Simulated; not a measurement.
# Hg2Lu4, a composed functional: a self-consistent calculation at fixed positions

Program: an electronic-structure code (development build), plane waves with its own PAW datasets. The cell is a known structure type with other elements put in, at an estimated volume. It was generated, and needn't be a real material.

## Input

Lengths are in Å, energies in eV and positions fractional. Keys for the starting density, mixing and convergence are left out.

```yaml
crystal:
  lattice:
    - [0.0, 0.0, 5.646737]
    - [3.681573, -3.681573, 2.823369]
    - [3.681573, 3.681573, -2.823369]
  atoms:
    - { symbol: Hg, position: [0.25, 0.0, 0.0] }
    - { symbol: Hg, position: [0.75, 0.0, 0.0] }
    - { symbol: Lu, position: [0.658, 0.5, 0.816] }
    - { symbol: Lu, position: [0.158, 0.184, 0.5] }
    - { symbol: Lu, position: [0.342, 0.5, 0.184] }
    - { symbol: Lu, position: [0.842, 0.816, 0.5] }
kpoints:
  mp_grid: { grid: [3, 2, 2], shift: [0, 0, 0] }
magnetization:
  spin_polarized: false
scf:
  occupations: { method: fermi_dirac }
hamiltonian:
  pseudopotentials: { kind: paw }
  xc:
    exchange: pbe
    correlation: pbe
    exx: [{ coeff: 0.219, omega: 0.607 }, { coeff: 0.054 }]
basis:
  ecutwfc: 420
```

## Result

The hybrid ran on the mesh above. Its free energy and density were then corrected to a 4×4×4 mesh, by adding the change that a PBE run showed between the two meshes.

- Free energy: -86559.0591 eV per cell, -14426.5098 eV per atom (its zero depends on the PAW datasets)
- Valence electrons: 140
- k-points at the start of the run: 6
- Spin: not polarised

Electrons near each atom are the smooth valence density's integral over a sphere (radii in Å: Hg 1.40, Lu 1.40). The spheres may overlap, only waves up to 11 Å⁻¹ are summed, and the values aren't ionic charges.

| Atom | Electrons |
|---|---|
| Hg 1 | 18.82 |
| Hg 2 | 18.82 |
| Lu 3 | 22.79 |
| Lu 4 | 22.79 |
| Lu 5 | 22.79 |
| Lu 6 | 22.79 |

Long-wave Fourier components of the smooth valence density, as its integral over the cell times exp(-iG·r), in electrons:

| h k l | d, Å | Re | Im |
|---|---|---|---|
| 0 0 1 | 5.207 | 8.02 | 0.00 |
| 0 1 0 | 5.207 | 8.02 | 0.00 |
| 0 1 -1 | 3.682 | -1.74 | 0.00 |
| 0 1 1 | 3.682 | -1.74 | 0.00 |
| 1 0 1 | 2.845 | -50.8 | 0.00 |
| 1 0 -2 | 2.845 | 50.8 | 0.00 |
| 1 1 -2 | 2.845 | -50.8 | 0.00 |
| 1 2 0 | 2.845 | -50.8 | 0.00 |
| 1 2 -1 | 2.845 | 50.8 | 0.00 |
| 1 -1 0 | 2.845 | 50.8 | 0.00 |
| 1 -1 -1 | 2.845 | -50.8 | 0.00 |
| 1 1 1 | 2.845 | 50.8 | 0.00 |
| 2 1 -1 | 2.823 | 42.2 | 0.00 |
| 0 0 2 | 2.603 | 31.7 | 0.00 |

This state isn't known to be the ground state.
